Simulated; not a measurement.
# Cr4F6, a composed functional: a self-consistent calculation at fixed positions

Program: an electronic-structure code (development build), plane waves with its own PAW datasets. The cell is a known structure type with other elements put in, then strained and with its atoms displaced. It was generated, and needn't be a real material.

## Input

Lengths are in Å, energies in eV and positions fractional. Keys for the starting density, mixing and convergence are left out.

```yaml
crystal:
  lattice:
    - [5.294321, -0.028879, -0.079749]
    - [-2.728371, 1.41475, 4.796559]
    - [2.67217, -4.402021, 0.01909]
  atoms:
    - { symbol: Cr, position: [0.303252, 0.02257, 0.334688], spin: 3.0 }
    - { symbol: Cr, position: [0.109987, 0.392251, 0.17098], spin: 3.0 }
    - { symbol: Cr, position: [0.632865, 0.900038, 0.587034], spin: 3.0 }
    - { symbol: Cr, position: [0.75543, 0.534361, 0.846824], spin: 3.0 }
    - { symbol: F, position: [0.901083, 0.705887, 0.221257], spin: 0.0 }
    - { symbol: F, position: [0.239724, 0.74365, 0.58778], spin: 0.0 }
    - { symbol: F, position: [0.583894, 0.749898, 0.99181], spin: 0.0 }
    - { symbol: F, position: [0.008001, 0.180242, 0.690674], spin: 0.0 }
    - { symbol: F, position: [0.752061, 0.31781, 0.471004], spin: 0.0 }
    - { symbol: F, position: [0.442197, 0.292022, 0.103673], spin: 0.0 }
kpoints:
  mp_grid: { grid: [4, 4, 4], shift: [0.5, 0.0, 0.5] }
magnetization:
  spin_polarized: true
scf:
  occupations: { method: fermi_dirac }
hamiltonian:
  pseudopotentials: { kind: paw }
  xc: { exchange: r2scan, correlation: pbe }
basis:
  ecutwfc: 500
```

## Result

- Free energy: -18384.7843 eV per cell, -1838.4784 eV per atom (its zero depends on the PAW datasets)
- Energy extrapolated to zero smearing: -18384.7316 eV per cell
- Valence electrons: 98
- k-points at the start of the run: 32
- Spin: collinear
- Total spin moment of the cell: about 18.0 μB

Electrons near each atom are the smooth valence density's integral over a sphere (radii in Å: Cr 1.40, F 0.96). The spheres may overlap, only waves up to 11 Å⁻¹ are summed, and the values aren't ionic charges. The spin moments are the program's own, from other spheres that don't overlap.

| Atom | Electrons | Spin moment, μB |
|---|---|---|
| Cr 1 | 13.58 | 3.24 |
| Cr 2 | 14.10 | 2.98 |
| Cr 3 | 13.88 | 3.11 |
| Cr 4 | 15.57 | 2.43 |
| F 5 | 6.84 | 0.10 |
| F 6 | 6.85 | 0.09 |
| F 7 | 7.03 | 0.12 |
| F 8 | 6.84 | 0.07 |
| F 9 | 6.99 | 0.11 |
| F 10 | 6.89 | 0.11 |

Long-wave Fourier components of the smooth valence density, as its integral over the cell times exp(-iG·r), in electrons:

| h k l | d, Å | Re | Im |
|---|---|---|---|
| 0 1 0 | 4.773 | -3.01 | 1.52 |
| 1 -1 1 | 4.356 | 7.28 | -2.88 |
| 1 0 0 | 4.252 | -1.59 | 5.86 |
| 0 0 1 | 4.226 | -4.94 | -6.17 |
| 1 -1 0 | 3.885 | -3.57 | -2.44 |
| 1 0 1 | 3.822 | -20.4 | -1.17 |
| 0 1 -1 | 3.696 | -12.8 | -1.37 |
| 1 -2 1 | 2.832 | -35.4 | 0.08 |
| 0 1 1 | 2.811 | -27.2 | -1.73 |
| 1 1 0 | 2.751 | -19.5 | -17.2 |
| 2 -1 1 | 2.646 | 10.4 | 12.7 |
| 1 -1 2 | 2.572 | 21.6 | 9.11 |
| 1 0 -1 | 2.547 | 16.7 | 4.70 |
| 1 -2 0 | 2.462 | -0.17 | 5.61 |

A later search on this cell and these settings reached a state 41 meV per atom lower, so the state above isn't the ground state.
